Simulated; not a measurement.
# H4S2Ru2Ce2Si2, a composed functional: a self-consistent calculation at fixed positions

Program: an electronic-structure code (development build), plane waves with its own PAW datasets. The cell is a stack of two films. It was generated, and needn't be a real material.

## Input

Lengths are in Å, energies in eV and positions fractional. Keys for the starting density, mixing and convergence are left out.

```yaml
crystal:
  lattice:
    - [4.257725, 0.008009, -0.000785]
    - [0.008009, 4.190283, -0.076019]
    - [-0.002485, -0.24072, 13.1886]
  atoms:
    - { symbol: H, position: [0.206253, 0.826692, 0.049667] }
    - { symbol: H, position: [0.698631, 0.378249, 0.268074] }
    - { symbol: H, position: [0.68431, 0.318457, 0.068552] }
    - { symbol: H, position: [0.197535, 0.88674, 0.282819] }
    - { symbol: S, position: [0.70566, 0.780892, 0.166335] }
    - { symbol: S, position: [0.173212, 0.359453, 0.38357] }
    - { symbol: Ru, position: [0.18361, 0.183219, 0.573806] }
    - { symbol: Ru, position: [0.707529, 0.71503, 0.568476] }
    - { symbol: Ce, position: [0.730268, 0.230753, 0.94741] }
    - { symbol: Ce, position: [0.210567, 0.722478, 0.748356] }
    - { symbol: Si, position: [0.718728, 0.248265, 0.654929] }
    - { symbol: Si, position: [0.228998, 0.703373, 0.489627] }
kpoints:
  mp_grid: { grid: [4, 4, 2], shift: [0.0, 0.0, 0.5] }
magnetization:
  spin_polarized: false
scf:
  occupations: { method: gaussian, width: 0.2022 }
  lower_state_search: standard
hamiltonian:
  pseudopotentials: { kind: paw }
  xc: { exchange: r2scan, correlation: pbe }
basis:
  ecutwfc: 500
```

## Result

- Free energy: -28105.4465 eV per cell, -2342.1205 eV per atom (its zero depends on the PAW datasets)
- Energy extrapolated to zero smearing: -28105.3395 eV per cell
- Valence electrons: 80
- k-points at the start of the run: 16
- Spin: not polarised

Electrons near each atom are the smooth valence density's integral over a sphere (radii in Å: H 0.66, S 1.32, Ru 1.40, Ce 1.40, Si 1.40). The spheres may overlap, only waves up to 11 Å⁻¹ are summed, and the values aren't ionic charges.

| Atom | Electrons |
|---|---|
| H 1 | 0.48 |
| H 2 | 0.39 |
| H 3 | 0.81 |
| H 4 | 0.40 |
| S 5 | 4.86 |
| S 6 | 5.37 |
| Ru 7 | 15.48 |
| Ru 8 | 15.45 |
| Ce 9 | 9.40 |
| Ce 10 | 9.26 |
| Si 11 | 3.90 |
| Si 12 | 4.31 |

Long-wave Fourier components of the smooth valence density, as its integral over the cell times exp(-iG·r), in electrons:

| h k l | d, Å | Re | Im |
|---|---|---|---|
| 0 0 1 | 13.182 | -23.2 | 19.7 |
| 0 0 2 | 6.591 | 15.3 | -19.4 |
| 0 0 3 | 4.394 | -1.67 | 19.7 |
| 1 0 0 | 4.258 | 3.05 | 1.15 |
| 0 1 0 | 4.188 | -0.26 | 1.35 |
| 1 0 -1 | 4.052 | -7.92 | 9.10 |
| 1 0 1 | 4.051 | -0.59 | 12.5 |
| 0 1 -1 | 4.034 | 3.01 | -5.14 |
| 0 1 1 | 3.950 | -0.05 | -2.56 |
| 0 1 -2 | 3.595 | -5.54 | -5.02 |
| 1 0 -2 | 3.577 | -4.10 | 5.99 |
| 1 0 2 | 3.576 | 3.46 | 7.84 |
| 0 1 2 | 3.478 | 8.85 | -12.5 |
| 0 0 4 | 3.296 | -1.17 | -12.8 |

This state isn't known to be the ground state.
